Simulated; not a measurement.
# Pd4Tb4Sn4, PBE: a self-consistent calculation at fixed positions

Program: an electronic-structure code (development build), plane waves with its own PAW datasets. The cell is a known structure type with other elements put in, at an estimated volume. It was generated, and needn't be a real material.

## Input

Lengths are in Å, energies in eV and positions fractional. Keys for the starting density, mixing and convergence are left out.

```yaml
crystal:
  lattice:
    - [7.191112, 0.0, 0.0]
    - [0.0, 4.612237, 0.0]
    - [0.0, 0.0, 7.936544]
  atoms:
    - { symbol: Pd, position: [0.199, 0.25, 0.09] }
    - { symbol: Pd, position: [0.301, 0.75, 0.59] }
    - { symbol: Pd, position: [0.699, 0.25, 0.41] }
    - { symbol: Pd, position: [0.801, 0.75, 0.91] }
    - { symbol: Tb, position: [0.0, 0.25, 0.7] }
    - { symbol: Tb, position: [0.5, 0.75, 0.2] }
    - { symbol: Tb, position: [0.5, 0.25, 0.8] }
    - { symbol: Tb, position: [0.0, 0.75, 0.3] }
    - { symbol: Sn, position: [0.301, 0.25, 0.41] }
    - { symbol: Sn, position: [0.199, 0.75, 0.91] }
    - { symbol: Sn, position: [0.801, 0.25, 0.09] }
    - { symbol: Sn, position: [0.699, 0.75, 0.59] }
kpoints:
  mp_grid: { grid: [3, 4, 3], shift: [0.0, 0.0, 0.0] }
magnetization:
  spin_polarized: false
scf:
  occupations: { method: fermi_dirac }
  lower_state_search: "off"
hamiltonian:
  pseudopotentials: { kind: paw }
  xc: pbe
basis:
  ecutwfc: 420
```

## Result

- Free energy: -91753.5036 eV per cell, -7646.1253 eV per atom (its zero depends on the PAW datasets)
- Energy extrapolated to zero smearing: -91751.8232 eV per cell
- Valence electrons: 204
- k-points at the start of the run: 12
- Spin: not polarised

Electrons near each atom are the smooth valence density's integral over a sphere (radii in Å: Pd 1.40, Tb 1.40, Sn 1.40). The spheres may overlap, only waves up to 11 Å⁻¹ are summed, and the values aren't ionic charges.

| Atom | Electrons |
|---|---|
| Pd 1 | 17.39 |
| Pd 2 | 17.39 |
| Pd 3 | 17.39 |
| Pd 4 | 17.39 |
| Tb 5 | 16.87 |
| Tb 6 | 16.87 |
| Tb 7 | 16.87 |
| Tb 8 | 16.87 |
| Sn 9 | 12.45 |
| Sn 10 | 12.45 |
| Sn 11 | 12.45 |
| Sn 12 | 12.45 |

Long-wave Fourier components of the smooth valence density, as its integral over the cell times exp(-iG·r), in electrons:

| h k l | d, Å | Re | Im |
|---|---|---|---|
| 1 0 1 | 5.329 | 9.30 | 0.00 |
| 1 0 -1 | 5.329 | 9.30 | 0.00 |
| 0 1 1 | 3.988 | 1.56 | 0.00 |
| 0 1 -1 | 3.988 | -1.56 | 0.00 |
| 0 0 2 | 3.968 | -4.30 | 0.00 |
| 2 0 0 | 3.596 | -20.0 | 0.00 |
| 1 1 1 | 3.487 | -12.1 | 0.00 |
| 1 1 -1 | 3.487 | -12.1 | 0.00 |
| 1 -1 1 | 3.487 | 12.1 | 0.00 |
| 1 -1 -1 | 3.487 | 12.1 | 0.00 |
| 1 0 2 | 3.474 | -13.0 | 0.00 |
| 1 0 -2 | 3.474 | 13.0 | 0.00 |
| 2 0 1 | 3.275 | -4.66 | 0.00 |
| 2 0 -1 | 3.275 | 4.66 | 0.00 |

This state isn't known to be the ground state.
